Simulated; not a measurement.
# Pd2Os4, BLYP: a self-consistent calculation at fixed positions

Program: an electronic-structure code (development build), plane waves with its own PAW datasets. The cell is a known structure type with other elements put in, at an estimated volume. It was generated, and needn't be a real material.

## Input

Lengths are in Å, energies in eV and positions fractional. Keys for the starting density, mixing and convergence are left out.

```yaml
crystal:
  lattice:
    - [0.0, 0.0, 4.851725]
    - [2.998579, -2.998579, 2.425863]
    - [2.998579, 2.998579, -2.425863]
  atoms:
    - { symbol: Pd, position: [0.25, 0.0, 0.0], spin: 1, spin_axis: [-0.49485, 0.86503, -0.08272] }
    - { symbol: Pd, position: [0.75, 0.0, 0.0], spin: 1, spin_axis: [-0.71789, -0.69175, 0.07813] }
    - { symbol: Os, position: [0.66, 0.5, 0.82], spin: 2, spin_axis: [0.54165, -0.35026, -0.76415] }
    - { symbol: Os, position: [0.16, 0.18, 0.5], spin: 2, spin_axis: [-0.26695, 0.9598, -0.08678] }
    - { symbol: Os, position: [0.34, 0.5, 0.18], spin: 2, spin_axis: [0.0209, 0.77904, -0.62662] }
    - { symbol: Os, position: [0.84, 0.82, 0.5], spin: 2, spin_axis: [-0.91702, 0.33027, 0.22361] }
kpoints:
  mp_grid: { grid: [5, 4, 4], shift: [0.5, 0.0, 0.0] }
magnetization:
  noncollinear: true
  spin_orbit: false
scf:
  occupations: { method: fermi_dirac }
hamiltonian:
  pseudopotentials: { kind: paw }
  xc: blyp
basis:
  ecutwfc: 420
```

## Result

- Free energy: -59606.2653 eV per cell, -9934.3775 eV per atom (its zero depends on the PAW datasets)
- Energy extrapolated to zero smearing: -59606.1549 eV per cell
- Valence electrons: 100
- k-points at the start of the run: 80
- Spin: spinor wavefunctions, with every site's spin moment under 0.01 μB

Electrons near each atom are the smooth valence density's integral over a sphere (radii in Å: Pd 1.40, Os 1.40). The spheres may overlap, only waves up to 11 Å⁻¹ are summed, and the values aren't ionic charges.

| Atom | Electrons |
|---|---|
| Pd 1 | 18.26 |
| Pd 2 | 18.26 |
| Os 3 | 14.87 |
| Os 4 | 14.87 |
| Os 5 | 14.87 |
| Os 6 | 14.87 |

Long-wave Fourier components of the smooth valence density, as its integral over the cell times exp(-iG·r), in electrons:

| h k l | d, Å | Re | Im |
|---|---|---|---|
| 0 0 1 | 4.241 | 14.9 | 0.00 |
| 0 1 0 | 4.241 | 14.9 | 0.00 |
| 0 1 1 | 2.999 | 7.80 | 0.00 |
| 0 1 -1 | 2.999 | 7.80 | 0.00 |
| 2 1 -1 | 2.426 | 8.98 | 0.00 |
| 1 1 -2 | 2.347 | -20.4 | 0.00 |
| 1 2 -1 | 2.347 | 20.4 | 0.00 |
| 1 0 -2 | 2.347 | 20.4 | 0.00 |
| 1 2 0 | 2.347 | -20.4 | 0.00 |
| 1 1 1 | 2.347 | 20.4 | 0.00 |
| 1 -1 -1 | 2.347 | -20.4 | 0.00 |
| 1 0 1 | 2.347 | -20.4 | 0.00 |
| 1 -1 0 | 2.347 | 20.4 | 0.00 |
| 0 0 2 | 2.120 | 20.2 | 0.00 |

This state isn't known to be the ground state.
